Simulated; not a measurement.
# Co2V4O12, PBE +U: a self-consistent calculation at fixed positions

Program: an electronic-structure code (development build), plane waves with its own PAW datasets. The cell matches entry 2002322 of the Crystallography Open Database, at 1.029 times its volume per atom.

## Input

Lengths are in Å, energies in eV and positions fractional. Keys for the starting density, mixing and convergence are left out.

```yaml
crystal:
  lattice:
    - [4.67262381, 1.77091231, 0.0]
    - [9.34524762, -3.54182462, 0.0]
    - [2.45728723, 0.0, -6.22225285]
  atoms:
    - { symbol: Co, position: [0.0, 0.0, 0.0], spin: 3.0 }
    - { symbol: Co, position: [0.0, 0.5, 0.0], spin: 3.0 }
    - { symbol: V, position: [0.8148, 0.3989, 0.6554], spin: 2.0 }
    - { symbol: V, position: [0.8148, 0.8989, 0.6554], spin: 2.0 }
    - { symbol: V, position: [0.2022, 0.0926, 0.3446], spin: 2.0 }
    - { symbol: V, position: [0.2022, 0.5926, 0.3446], spin: 2.0 }
    - { symbol: O, position: [0.673, 0.3175, 0.89] }
    - { symbol: O, position: [0.673, 0.8175, 0.89] }
    - { symbol: O, position: [0.365, 0.1635, 0.11] }
    - { symbol: O, position: [0.365, 0.6635, 0.11] }
    - { symbol: O, position: [0.978, 0.476, 0.723] }
    - { symbol: O, position: [0.978, 0.976, 0.723] }
    - { symbol: O, position: [0.048, 0.011, 0.277] }
    - { symbol: O, position: [0.048, 0.511, 0.277] }
    - { symbol: O, position: [0.708, 0.338, 0.436] }
    - { symbol: O, position: [0.708, 0.838, 0.436] }
    - { symbol: O, position: [0.324, 0.146, 0.564] }
    - { symbol: O, position: [0.324, 0.646, 0.564] }
kpoints:
  mp_grid: { grid: [6, 3, 3], shift: [0.0, 0.5, 0.5] }
magnetization:
  spin_polarized: true
scf:
  occupations: { method: fermi_dirac, width: 0.0394 }
hamiltonian:
  pseudopotentials: { kind: paw }
  xc: pbe
  hubbard:
    projectors: all-electron-ortho-atomic
    sites: [{ species: Co, l: d, u: 5.62, j: 0.74 }]
basis:
  ecutwfc: 420
```

## Result

- Free energy: -28715.3356 eV per cell, -1595.2964 eV per atom (its zero depends on the PAW datasets)
- Energy extrapolated to zero smearing: -28715.3356 eV per cell
- Valence electrons: 158
- k-points at the start of the run: 28
- Spin: collinear
- Total spin moment of the cell: about 6.0 μB

Electrons near each atom are the smooth valence density's integral over a sphere (radii in Å: Co 1.39, V 1.40, O 0.95). The spheres may overlap, only waves up to 11 Å⁻¹ are summed, and the values aren't ionic charges. The spin moments are the program's own, from other spheres that don't overlap.

| Atom | Electrons | Spin moment, μB |
|---|---|---|
| Co 1 | 16.18 | 2.57 |
| Co 2 | 16.18 | 2.57 |
| V 3 | 14.15 | 0.04 |
| V 4 | 14.15 | 0.04 |
| V 5 | 14.15 | 0.04 |
| V 6 | 14.15 | 0.04 |
| O 7 | 5.69 | 0.02 |
| O 8 | 5.69 | 0.02 |
| O 9 | 5.69 | 0.02 |
| O 10 | 5.69 | 0.02 |
| O 11 | 5.70 | 0.01 |
| O 12 | 5.70 | 0.01 |
| O 13 | 5.70 | 0.01 |
| O 14 | 5.70 | 0.01 |
| O 15 | 5.76 | 0.00 |
| O 16 | 5.76 | 0.00 |
| O 17 | 5.76 | 0.00 |
| O 18 | 5.76 | 0.00 |

Long-wave Fourier components of the smooth valence density, as its integral over the cell times exp(-iG·r), in electrons:

| h k l | d, Å | Re | Im |
|---|---|---|---|
| 0 0 1 | 6.222 | -1.59 | 0.00 |
| 1 2 1 | 4.402 | 27.5 | 0.00 |
| 1 2 0 | 4.346 | -6.01 | 0.00 |
| 0 2 0 | 3.280 | 38.6 | 0.16 |
| 1 0 0 | 3.280 | 38.6 | -0.16 |
| 1 2 2 | 3.132 | 56.7 | 0.00 |
| 0 0 2 | 3.111 | 11.3 | 0.00 |
| 0 2 1 | 3.083 | -18.7 | -3.09 |
| 1 0 1 | 3.083 | -18.7 | 3.09 |
| 1 2 -1 | 3.072 | 63.1 | 0.00 |
| 0 2 -1 | 2.749 | 43.4 | 1.16 |
| 1 0 -1 | 2.749 | 43.4 | -1.16 |
| 0 2 2 | 2.432 | 2.05 | -3.06 |
| 1 0 2 | 2.432 | 2.05 | 3.06 |

This state isn't known to be the ground state.
